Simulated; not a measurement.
# TaCuN2, PBE with spin-orbit coupling: a self-consistent calculation at fixed positions

Program: an electronic-structure code (development build), plane waves with its own PAW datasets. The cell matches entry 4030363 of the Crystallography Open Database, at 1.042 times its volume per atom.

## Input

Lengths are in Å, energies in eV and positions fractional. Keys for the starting density, mixing and convergence are left out.

```yaml
crystal:
  lattice:
    - [3.178869, 0.0, 0.0]
    - [-1.589435, 2.752986, 0.0]
    - [0.0, -1.835321, 5.89213]
  atoms:
    - { symbol: Ta, position: [0.5, 0.0, 0.5] }
    - { symbol: Cu, position: [0.0, 0.0, 0.0], spin: 1, spin_axis: [0.0, -0.29739, 0.95475] }
    - { symbol: "N", position: [0.119, 0.238, 0.357] }
    - { symbol: "N", position: [0.881, 0.762, 0.643] }
kpoints:
  mp_grid: { grid: [7, 7, 3], shift: [0.0, 0.5, 0.5] }
magnetization:
  noncollinear: true
  spin_orbit: true
scf:
  occupations: { method: fermi_dirac }
hamiltonian:
  pseudopotentials: { kind: paw_fr }
  xc: pbe
basis:
  ecutwfc: 420
```

## Result

- Free energy: -17349.1656 eV per cell, -4337.2914 eV per atom (its zero depends on the PAW datasets)
- Energy extrapolated to zero smearing: -17349.1654 eV per cell
- Valence electrons: 42
- k-points at the start of the run: 44
- Spin: spinor wavefunctions, with every site's spin moment under 0.01 μB

Electrons near each atom are the smooth valence density's integral over a sphere (radii in Å: Ta 1.40, Cu 1.40, N 1.02). The spheres may overlap, only waves up to 11 Å⁻¹ are summed, and the values aren't ionic charges.

| Atom | Electrons |
|---|---|
| Ta 1 | 11.96 |
| Cu 2 | 18.34 |
| N 3 | 5.15 |
| N 4 | 5.15 |

Long-wave Fourier components of the smooth valence density, as its integral over the cell times exp(-iG·r), in electrons:

| h k l | d, Å | Re | Im |
|---|---|---|---|
| 0 0 1 | 5.892 | 1.30 | 0.00 |
| 0 0 2 | 2.946 | 19.3 | 0.00 |
| 0 1 -1 | 2.720 | 12.8 | 0.00 |
| 1 0 0 | 2.720 | 12.8 | 0.00 |
| 1 -1 0 | 2.720 | 12.8 | 0.00 |
| 0 1 0 | 2.628 | 19.5 | 0.00 |
| 1 0 -1 | 2.628 | 19.5 | 0.00 |
| 1 -1 1 | 2.628 | 19.5 | 0.00 |
| 0 1 -2 | 2.337 | 12.0 | 0.00 |
| 1 0 1 | 2.337 | 12.0 | 0.00 |
| 1 -1 -1 | 2.337 | 12.0 | 0.00 |
| 0 1 1 | 2.172 | 4.01 | 0.00 |
| 1 0 -2 | 2.172 | 4.01 | 0.00 |
| 1 -1 2 | 2.172 | 4.01 | 0.00 |

This state isn't known to be the ground state.
